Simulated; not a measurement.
# Br2FRb4, PBE: a self-consistent calculation at fixed positions

Program: an electronic-structure code (development build), plane waves with its own PAW datasets. The cell is a known structure type with other elements put in, then strained and with its atoms displaced. It was generated, and needn't be a real material.

## Input

Lengths are in Å, energies in eV and positions fractional. Keys for the starting density, mixing and convergence are left out.

```yaml
crystal:
  lattice:
    - [0.009098, 5.357542, -0.019602]
    - [5.360175, 0.009098, -0.014034]
    - [2.706872, 2.714376, -8.490615]
  atoms:
    - { symbol: Br, position: [0.348407, 0.367584, 0.292546] }
    - { symbol: Br, position: [0.643041, 0.654055, 0.712942] }
    - { symbol: F, position: [0.003076, 0.0174, 0.001108] }
    - { symbol: Rb, position: [0.161601, 0.15346, 0.687746] }
    - { symbol: Rb, position: [0.847361, 0.841093, 0.315544] }
    - { symbol: Rb, position: [0.511109, 0.002304, 0.996979] }
    - { symbol: Rb, position: [0.990869, 0.500647, 0.997016] }
kpoints:
  mp_grid: { grid: [4, 4, 2], shift: [0.0, 0.0, 0.0] }
magnetization:
  spin_polarized: false
scf:
  occupations: { method: methfessel_paxton, width: 0.0306 }
  lower_state_search: "off"
hamiltonian:
  pseudopotentials: { kind: paw }
  xc: pbe
basis:
  ecutwfc: 420
```

## Result

- Free energy: -19452.1896 eV per cell, -2778.8842 eV per atom (its zero depends on the PAW datasets)
- Energy extrapolated to zero smearing: -19452.1895 eV per cell
- Valence electrons: 57
- k-points at the start of the run: 20
- Spin: not polarised

Electrons near each atom are the smooth valence density's integral over a sphere (radii in Å: Br 1.40, F 0.96, Rb 1.40). The spheres may overlap, only waves up to 11 Å⁻¹ are summed, and the values aren't ionic charges.

| Atom | Electrons |
|---|---|
| Br 1 | 6.06 |
| Br 2 | 6.06 |
| F 3 | 6.71 |
| Rb 4 | 7.47 |
| Rb 5 | 7.47 |
| Rb 6 | 7.49 |
| Rb 7 | 7.49 |

Long-wave Fourier components of the smooth valence density, as its integral over the cell times exp(-iG·r), in electrons:

| h k l | d, Å | Re | Im |
|---|---|---|---|
| 0 0 1 | 8.473 | 13.3 | 0.36 |
| 1 0 1 | 5.119 | 7.16 | 0.32 |
| 0 1 1 | 5.118 | 7.31 | -0.23 |
| 0 1 0 | 5.103 | 7.23 | -0.22 |
| 1 0 0 | 5.098 | 7.41 | 0.33 |
| 0 0 2 | 4.237 | 1.80 | 0.80 |
| 1 0 2 | 3.901 | 3.22 | 0.95 |
| 0 1 2 | 3.898 | 3.22 | -1.58 |
| 0 1 -1 | 3.878 | 3.19 | -1.37 |
| 1 0 -1 | 3.873 | 3.32 | 1.14 |
| 1 1 1 | 3.796 | 14.3 | -1.58 |
| 1 -1 0 | 3.783 | 14.3 | 0.82 |
| 1 1 2 | 3.475 | -9.49 | -0.81 |
| 1 -1 1 | 3.456 | -9.13 | 0.36 |

This state isn't known to be the ground state.
